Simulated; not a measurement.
# N2Nb2Cr2, r2SCAN +U: a self-consistent calculation at fixed positions

Program: an electronic-structure code (development build), plane waves with its own PAW datasets. The cell is a slab in vacuum. It was generated, and needn't be a real material.

## Input

Lengths are in Å, energies in eV and positions fractional. Keys for the starting density, mixing and convergence are left out.

```yaml
crystal:
  lattice:
    - [3.048563, 0.0, 0.0]
    - [0.054089, -7.952935, 0.0]
    - [0.0, 0.0, 19.27121185]
  atoms:
    - { symbol: "N", position: [0.509628, 0.772129, 0.54595455] }
    - { symbol: "N", position: [0.005355, 0.444788, 0.51663374] }
    - { symbol: Nb, position: [0.493722, 0.356236, 0.44107242], spin: 1.0 }
    - { symbol: Nb, position: [0.983806, 0.694607, 0.46654391], spin: 1.0 }
    - { symbol: Cr, position: [0.496552, 0.999828, 0.50200443], spin: 3.0 }
    - { symbol: Cr, position: [0.984489, 0.211375, 0.55892758], spin: 3.0 }
kpoints:
  mp_grid: { grid: [6, 3, 1], shift: [0.0, 0.5, 0.0] }
magnetization:
  spin_polarized: true
scf:
  occupations: { method: methfessel_paxton, width: 0.0918 }
hamiltonian:
  pseudopotentials: { kind: paw }
  xc: r2scan
  hubbard:
    projectors: all-electron-ortho-atomic
    sites:
      - { species: Cr, l: d, u: 6.23, j: 0.62 }
      - { species: Nb, l: d, u: 2.0, j: 0.59 }
efield:
  axis: 3
  dipole_correction: true
basis:
  ecutwfc: 500
```

## Result

- Free energy: -16649.3710 eV per cell, -2774.8952 eV per atom (its zero depends on the PAW datasets)
- Energy extrapolated to zero smearing: -16649.3706 eV per cell
- Valence electrons: 64
- k-points at the start of the run: 10
- Spin: collinear
- Total spin moment of the cell: about 2.6 μB

Electrons near each atom are the smooth valence density's integral over a sphere (radii in Å: N 1.02, Nb 1.40, Cr 1.40). The spheres may overlap, only waves up to 11 Å⁻¹ are summed, and the values aren't ionic charges. The spin moments are the program's own, from other spheres that don't overlap.

| Atom | Electrons | Spin moment, μB |
|---|---|---|
| N 1 | 4.63 | -0.52 |
| N 2 | 4.80 | 0.03 |
| Nb 3 | 11.23 | 0.75 |
| Nb 4 | 11.19 | 0.62 |
| Cr 5 | 13.37 | 3.29 |
| Cr 6 | 13.27 | -3.42 |

Long-wave Fourier components of the smooth valence density, as the integral over the cell of the density times exp(-iG·r), in electrons:

| h k l | d, Å | Re | Im |
|---|---|---|---|
| 0 0 1 | 19.271 | -60.8 | -0.11 |
| 0 0 2 | 9.636 | 51.9 | -0.07 |
| 0 1 0 | 7.953 | 1.11 | -7.60 |
| 0 1 1 | 7.351 | 0.71 | 11.0 |
| 0 1 -1 | 7.351 | -3.80 | 2.17 |
| 0 0 3 | 6.424 | -39.5 | 0.56 |
| 0 1 2 | 6.134 | -1.59 | -11.6 |
| 0 1 -2 | 6.134 | 6.94 | 4.07 |
| 0 1 3 | 4.997 | 1.67 | 9.63 |
| 0 1 -3 | 4.997 | -9.97 | -9.78 |
| 0 0 4 | 4.818 | 26.1 | -1.15 |
| 0 1 4 | 4.121 | -1.18 | -5.89 |
| 0 1 -4 | 4.121 | 12.3 | 13.9 |
| 0 2 0 | 3.977 | -7.81 | 1.34 |

A later search on this cell and these settings reached a state 17 meV per atom lower, so the state above isn't the ground state.
